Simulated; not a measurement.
# InNSc3, a composed functional with spin-orbit coupling: a self-consistent calculation at fixed positions

Program: an electronic-structure code (development build), plane waves with its own PAW datasets. The cell is strained, with displaced atoms. It was generated, and needn't be a real material.

## Input

Lengths are in Å, energies in eV and positions fractional. Keys for the starting density, mixing and convergence are left out.

```yaml
crystal:
  lattice:
    - [4.449615, 0.034394, -0.027566]
    - [0.034394, 4.5536, -0.009957]
    - [-0.027566, -0.009957, 4.628406]
  atoms:
    - { symbol: In, position: [0.970338, 0.051997, 0.986548] }
    - { symbol: "N", position: [0.527933, 0.542179, 0.528868] }
    - { symbol: Sc, position: [0.489243, 0.53948, 0.985568] }
    - { symbol: Sc, position: [0.019097, 0.505699, 0.530132] }
    - { symbol: Sc, position: [0.485962, 0.010495, 0.516102] }
kpoints:
  mp_grid: { grid: [2, 2, 2], shift: [0, 0, 0] }
magnetization:
  noncollinear: true
  spin_orbit: true
scf:
  occupations: { method: fermi_dirac }
hamiltonian:
  pseudopotentials: { kind: paw_fr }
  xc:
    exchange: pbe
    correlation: pbe
    exx: { coeff: 0.405, omega: 0.312 }
basis:
  ecutwfc: 420
```

## Result

The hybrid ran on the mesh above. Its free energy and density were then corrected to a 4×4×4 mesh, by adding the change that a PBE run showed between the two meshes.

- Free energy: -12396.6888 eV per cell, -2479.3378 eV per atom (its zero depends on the PAW datasets)
- Valence electrons: 51
- k-points at the start of the run: 8
- Spin: spinor wavefunctions, with every site's spin moment under 0.01 μB

Electrons near each atom are the smooth valence density's integral over a sphere (radii in Å: In 1.40, N 1.02, Sc 1.40). The spheres may overlap, only waves up to 11 Å⁻¹ are summed, and the values aren't ionic charges.

| Atom | Electrons |
|---|---|
| In 1 | 11.63 |
| N 2 | 4.94 |
| Sc 3 | 9.56 |
| Sc 4 | 9.60 |
| Sc 5 | 9.56 |

Long-wave Fourier components of the smooth valence density, as its integral over the cell times exp(-iG·r), in electrons:

| h k l | d, Å | Re | Im |
|---|---|---|---|
| 0 0 1 | 4.628 | -2.30 | 4.87 |
| 0 1 0 | 4.553 | -2.63 | -0.36 |
| 1 0 0 | 4.449 | -2.56 | 0.33 |
| 0 1 -1 | 3.253 | 4.79 | -0.57 |
| 0 1 1 | 3.239 | 4.58 | -2.93 |
| 1 0 -1 | 3.227 | 4.99 | 1.81 |
| 1 1 0 | 3.207 | 4.65 | -3.02 |
| 1 0 1 | 3.188 | 4.97 | 1.72 |
| 1 -1 0 | 3.158 | 3.79 | 5.81 |
| 1 1 -1 | 2.650 | 20.0 | -1.29 |
| 1 1 1 | 2.622 | 20.2 | -1.31 |
| 1 -1 -1 | 2.616 | 19.2 | 5.09 |
| 1 -1 1 | 2.602 | 18.1 | 4.94 |
| 0 0 2 | 2.314 | 22.2 | -1.90 |

This state isn't known to be the ground state.
